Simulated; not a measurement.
# Co9Er3, PBE: a self-consistent calculation at fixed positions

Program: an electronic-structure code (development build), plane waves with its own PAW datasets. The cell matches entry 1525037 of the Crystallography Open Database, at 1.044 times its volume per atom.

## Input

Lengths are in Å, energies in eV and positions fractional. Keys for the starting density, mixing and convergence are left out.

```yaml
crystal:
  lattice:
    - [2.525103, 4.373602, 0.0]
    - [-2.525103, 4.373602, 0.0]
    - [-2.525103, 1.457864, 8.200578]
  atoms:
    - { symbol: Co, position: [0.5, 0.0, 0.5] }
    - { symbol: Er, position: [0.0, 0.0, 0.0] }
    - { symbol: Co, position: [0.333, 0.334, 0.999] }
    - { symbol: Co, position: [0.667, 0.666, 0.001] }
    - { symbol: Co, position: [0.583, 0.834, 0.249] }
    - { symbol: Co, position: [0.583, 0.334, 0.249] }
    - { symbol: Co, position: [0.083, 0.334, 0.249] }
    - { symbol: Co, position: [0.417, 0.166, 0.751] }
    - { symbol: Co, position: [0.917, 0.666, 0.751] }
    - { symbol: Co, position: [0.417, 0.666, 0.751] }
    - { symbol: Er, position: [0.139, 0.722, 0.417] }
    - { symbol: Er, position: [0.861, 0.278, 0.583] }
kpoints:
  mp_grid: { grid: [4, 5, 3], shift: [0.5, 0.5, 0.0] }
magnetization:
  spin_polarized: false
scf:
  occupations: { method: fermi_dirac }
  lower_state_search: "off"
hamiltonian:
  pseudopotentials: { kind: paw }
  xc: pbe
basis:
  ecutwfc: 420
```

## Result

- Free energy: -82393.5213 eV per cell, -6866.1268 eV per atom (its zero depends on the PAW datasets)
- Energy extrapolated to zero smearing: -82392.3389 eV per cell
- Valence electrons: 219
- k-points at the start of the run: 30
- Spin: not polarised

Electrons near each atom are the smooth valence density's integral over a sphere (radii in Å: Co 1.39, Er 1.40). The spheres may overlap, only waves up to 11 Å⁻¹ are summed, and the values aren't ionic charges.

| Atom | Electrons |
|---|---|
| Co 1 | 16.80 |
| Er 2 | 20.02 |
| Co 3 | 16.67 |
| Co 4 | 16.67 |
| Co 5 | 16.80 |
| Co 6 | 16.80 |
| Co 7 | 16.80 |
| Co 8 | 16.80 |
| Co 9 | 16.80 |
| Co 10 | 16.80 |
| Er 11 | 20.13 |
| Er 12 | 20.13 |

Long-wave Fourier components of the smooth valence density, as its integral over the cell times exp(-iG·r), in electrons:

| h k l | d, Å | Re | Im |
|---|---|---|---|
| 0 0 1 | 8.201 | 1.76 | 0.00 |
| 0 1 1 | 4.306 | -14.2 | 0.00 |
| 1 0 0 | 4.306 | -14.2 | 0.00 |
| 1 1 0 | 4.306 | -14.2 | 0.00 |
| 0 1 0 | 4.121 | -3.39 | 0.00 |
| 1 0 -1 | 4.121 | -3.39 | 0.00 |
| 1 1 1 | 4.121 | -3.39 | 0.00 |
| 0 0 2 | 4.100 | -8.49 | 0.00 |
| 0 1 2 | 3.564 | -0.46 | 0.00 |
| 1 0 1 | 3.564 | -0.46 | 0.00 |
| 1 1 -1 | 3.564 | -0.46 | 0.00 |
| 0 1 -1 | 3.269 | 1.03 | 0.00 |
| 1 0 -2 | 3.269 | 1.03 | 0.00 |
| 1 1 2 | 3.269 | 1.03 | 0.00 |

This state isn't known to be the ground state.
